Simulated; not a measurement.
# In5YbRhNa3OBr, PBE: a self-consistent calculation at fixed positions

Program: an electronic-structure code (development build), plane waves with its own PAW datasets. The cell is a stack of two films. It was generated, and needn't be a real material.

## Input

Lengths are in Å, energies in eV and positions fractional. Keys for the starting density, mixing and convergence are left out.

```yaml
crystal:
  lattice:
    - [4.669404, 0.003934, -0.000311]
    - [0.003934, 4.660222, -0.004553]
    - [-0.000886, -0.012978, 13.27346]
  atoms:
    - { symbol: In, position: [0.62218, 0.572479, 0.086252] }
    - { symbol: Yb, position: [0.122471, 0.994918, 0.089911] }
    - { symbol: Rh, position: [0.093721, 0.093145, 0.390837] }
    - { symbol: In, position: [0.681866, 0.063468, 0.262574] }
    - { symbol: In, position: [0.143034, 0.557125, 0.259503] }
    - { symbol: In, position: [0.632846, 0.062626, 0.489011] }
    - { symbol: In, position: [0.125594, 0.54686, 0.496927] }
    - { symbol: Na, position: [0.282764, 0.061081, 0.700525] }
    - { symbol: Na, position: [0.866068, 0.540799, 0.695774] }
    - { symbol: Na, position: [0.361841, 0.53154, 0.868742] }
    - { symbol: O, position: [0.308578, 0.529251, 0.694923] }
    - { symbol: Br, position: [0.820143, 0.048809, 0.876121] }
kpoints:
  mp_grid: { grid: [4, 4, 2], shift: [0.0, 0.0, 0.5] }
magnetization:
  spin_polarized: false
scf:
  occupations: { method: fermi_dirac }
  lower_state_search: "off"
hamiltonian:
  pseudopotentials: { kind: paw }
  xc: pbe
basis:
  ecutwfc: 420
```

## Result

- Free energy: -56001.0713 eV per cell, -4666.7559 eV per atom (its zero depends on the PAW datasets)
- Energy extrapolated to zero smearing: -56000.9868 eV per cell
- Valence electrons: 146
- k-points at the start of the run: 16
- Spin: not polarised

Electrons near each atom are the smooth valence density's integral over a sphere (radii in Å: In 1.40, Yb 1.40, Rh 1.40, Na 1.40, O 0.95, Br 1.40). The spheres may overlap, only waves up to 11 Å⁻¹ are summed, and the values aren't ionic charges.

| Atom | Electrons |
|---|---|
| In 1 | 11.49 |
| Yb 2 | 22.04 |
| Rh 3 | 16.37 |
| In 4 | 11.51 |
| In 5 | 11.46 |
| In 6 | 11.50 |
| In 7 | 11.43 |
| Na 8 | 8.38 |
| Na 9 | 8.47 |
| Na 10 | 8.28 |
| O 11 | 5.54 |
| Br 12 | 6.07 |

Long-wave Fourier components of the smooth valence density, as its integral over the cell times exp(-iG·r), in electrons:

| h k l | d, Å | Re | Im |
|---|---|---|---|
| 0 0 1 | 13.273 | -6.09 | -22.3 |
| 0 0 2 | 6.637 | -0.40 | -9.24 |
| 1 0 0 | 4.669 | 19.7 | -21.4 |
| 0 1 0 | 4.660 | 13.3 | -3.78 |
| 0 0 3 | 4.425 | -3.92 | -28.0 |
| 1 0 -1 | 4.405 | -6.66 | 14.6 |
| 1 0 1 | 4.405 | -4.94 | -12.6 |
| 0 1 -1 | 4.400 | 3.44 | 32.1 |
| 0 1 1 | 4.394 | -2.40 | -10.0 |
| 1 0 -2 | 3.819 | 4.88 | 1.37 |
| 1 0 2 | 3.819 | 0.02 | 0.87 |
| 0 1 -2 | 3.817 | -1.05 | -2.41 |
| 0 1 2 | 3.810 | 22.1 | 2.69 |
| 0 0 4 | 3.318 | -0.30 | -0.15 |

This state isn't known to be the ground state.
